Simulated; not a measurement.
# B2Na2P4K4, r2SCAN: a self-consistent calculation at fixed positions

Program: an electronic-structure code (development build), plane waves with its own PAW datasets. The cell is a known structure type with other elements put in, at an estimated volume, with no exact symmetry. It was generated, and needn't be a real material.

## Input

Lengths are in Å, energies in eV and positions fractional. Keys for the starting density, mixing and convergence are left out.

```yaml
crystal:
  lattice:
    - [-0.04051669, 5.11667612, -0.03634507]
    - [6.33410148, -2.60920071, -0.00016819]
    - [-0.05407899, 2.63419619, -10.48373005]
  atoms:
    - { symbol: B, position: [0.504097, 0.999611, 0.998117] }
    - { symbol: Na, position: [0.298915, 0.458266, 0.86357] }
    - { symbol: Na, position: [0.707772, 0.540096, 0.130674] }
    - { symbol: P, position: [0.450944, 0.301688, 0.376285] }
    - { symbol: P, position: [0.529291, 0.689985, 0.628966] }
    - { symbol: K, position: [0.02705, 0.847721, 0.814226] }
    - { symbol: K, position: [0.975552, 0.157501, 0.179038] }
    - { symbol: B, position: [0.486987, 0.49426, 0.500739] }
    - { symbol: P, position: [0.341557, 0.757827, 0.097151] }
    - { symbol: P, position: [0.658745, 0.241364, 0.9121] }
    - { symbol: K, position: [0.181136, 0.766065, 0.407506] }
    - { symbol: K, position: [0.844125, 0.243205, 0.589272] }
kpoints:
  mp_grid: { grid: [4, 3, 2], shift: [0.5, 0.5, 0.0] }
magnetization:
  spin_polarized: false
scf:
  occupations: { method: fermi_dirac }
  lower_state_search: "off"
hamiltonian:
  pseudopotentials: { kind: paw }
  xc: r2scan
basis:
  ecutwfc: 500
```

## Result

- Free energy: -12503.1904 eV per cell, -1041.9325 eV per atom (its zero depends on the PAW datasets)
- Energy extrapolated to zero smearing: -12503.1904 eV per cell
- Valence electrons: 80
- k-points at the start of the run: 12
- Spin: not polarised

Electrons near each atom are the smooth valence density's integral over a sphere (radii in Å: B 1.15, Na 1.40, P 1.39, K 1.40). The spheres may overlap, only waves up to 11 Å⁻¹ are summed, and the values aren't ionic charges.

| Atom | Electrons |
|---|---|
| B 1 | 2.93 |
| Na 2 | 8.26 |
| Na 3 | 8.26 |
| P 4 | 4.69 |
| P 5 | 4.64 |
| K 6 | 7.82 |
| K 7 | 7.81 |
| B 8 | 2.98 |
| P 9 | 4.62 |
| P 10 | 4.71 |
| K 11 | 7.83 |
| K 12 | 7.83 |

Long-wave Fourier components of the smooth valence density, as its integral over the cell times exp(-iG·r), in electrons:

| h k l | d, Å | Re | Im |
|---|---|---|---|
| 0 0 1 | 10.465 | 5.55 | 0.13 |
| 0 1 0 | 6.313 | -8.68 | -0.39 |
| 0 1 -1 | 5.406 | 0.20 | 0.25 |
| 0 1 1 | 5.405 | -1.92 | -0.39 |
| 0 0 2 | 5.232 | 2.43 | -0.51 |
| 1 -1 1 | 4.662 | 0.09 | 0.13 |
| 1 -1 0 | 4.635 | 0.20 | 0.73 |
| 1 0 1 | 4.613 | 0.72 | 1.43 |
| 1 0 0 | 4.587 | 0.74 | -1.07 |
| 0 1 -2 | 4.029 | 1.54 | -1.49 |
| 0 1 2 | 4.028 | -6.66 | -0.37 |
| 1 -1 2 | 3.961 | -0.90 | 0.12 |
| 1 0 2 | 3.931 | 12.3 | -0.48 |
| 1 -1 -1 | 3.912 | 10.4 | -1.35 |

This state isn't known to be the ground state.
